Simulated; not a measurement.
# Co2C2O6, LDA +U: a self-consistent calculation at fixed positions

Program: an electronic-structure code (development build), plane waves with its own PAW datasets. The cell matches entry 9000101 of the Crystallography Open Database, at 1.034 times its volume per atom.

## Input

Lengths are in Å, energies in eV and positions fractional. Keys for the starting density, mixing and convergence are left out.

```yaml
crystal:
  lattice:
    - [4.710583, 0.0, 0.0]
    - [-2.355292, 4.079492, 0.0]
    - [-2.355292, 1.359831, 5.042178]
  atoms:
    - { symbol: Co, position: [0.0, 0.0, 0.0], spin: 3.0 }
    - { symbol: Co, position: [0.5, 0.5, 0.5], spin: -3.0 }
    - { symbol: C, position: [0.25, 0.75, 0.75] }
    - { symbol: C, position: [0.75, 0.25, 0.25] }
    - { symbol: O, position: [0.5261, 0.75, 0.75] }
    - { symbol: O, position: [0.25, 0.0261, 0.75] }
    - { symbol: O, position: [0.9739, 0.4739, 0.75] }
    - { symbol: O, position: [0.4739, 0.25, 0.25] }
    - { symbol: O, position: [0.75, 0.9739, 0.25] }
    - { symbol: O, position: [0.0261, 0.5261, 0.25] }
kpoints:
  mp_grid: { grid: [5, 5, 4], shift: [0.0, 0.0, 0.0] }
magnetization:
  spin_polarized: true
scf:
  occupations: { method: tetrahedron }
hamiltonian:
  pseudopotentials: { kind: paw }
  xc: lda
  hubbard:
    projectors: all-electron-ortho-atomic
    sites: [{ species: Co, l: d, u_eff: 4.02 }]
    double_counting: amf
basis:
  ecutwfc: 420
```

## Result

- Free energy: -13942.5167 eV per cell, -1394.2517 eV per atom (its zero depends on the PAW datasets)
- Valence electrons: 78
- k-points at the start of the run: 51
- Spin: collinear
- Total spin moment of the cell: about 0.0 μB

Electrons near each atom are the smooth valence density's integral over a sphere (radii in Å: Co 1.39, C 1.06, O 0.95). The spheres may overlap, only waves up to 11 Å⁻¹ are summed, and the values aren't ionic charges. The spin moments are the program's own, from other spheres that don't overlap.

| Atom | Electrons | Spin moment, μB |
|---|---|---|
| Co 1 | 16.32 | 0.83 |
| Co 2 | 16.32 | -0.83 |
| C 3 | 5.76 | 0.00 |
| C 4 | 5.76 | 0.00 |
| O 5 | 5.91 | -0.01 |
| O 6 | 5.92 | 0.00 |
| O 7 | 5.91 | 0.01 |
| O 8 | 5.91 | -0.01 |
| O 9 | 5.92 | 0.00 |
| O 10 | 5.91 | 0.01 |

Long-wave Fourier components of the smooth valence density, as its integral over the cell times exp(-iG·r), in electrons:

| h k l | d, Å | Re | Im |
|---|---|---|---|
| 1 -1 0 | 3.591 | 15.5 | 0.00 |
| 0 1 1 | 3.591 | 15.5 | 0.00 |
| 1 0 -1 | 3.591 | 15.5 | 0.00 |
| 1 0 1 | 2.773 | 33.0 | 0.00 |
| 1 -1 -2 | 2.773 | 33.1 | 0.00 |
| 0 1 -1 | 2.773 | 33.1 | 0.00 |
| 0 0 2 | 2.521 | -3.98 | 0.00 |
| 1 1 0 | 2.355 | 15.2 | 0.00 |
| 2 -1 -1 | 2.355 | 15.2 | 0.00 |
| 1 -2 -1 | 2.355 | 15.2 | 0.00 |
| 1 1 1 | 2.134 | 14.9 | 0.00 |
| 1 1 -1 | 2.134 | -15.0 | 0.00 |
| 1 -2 -2 | 2.134 | -15.0 | 0.00 |
| 2 -1 0 | 2.134 | -14.9 | 0.00 |

This state isn't known to be the ground state.
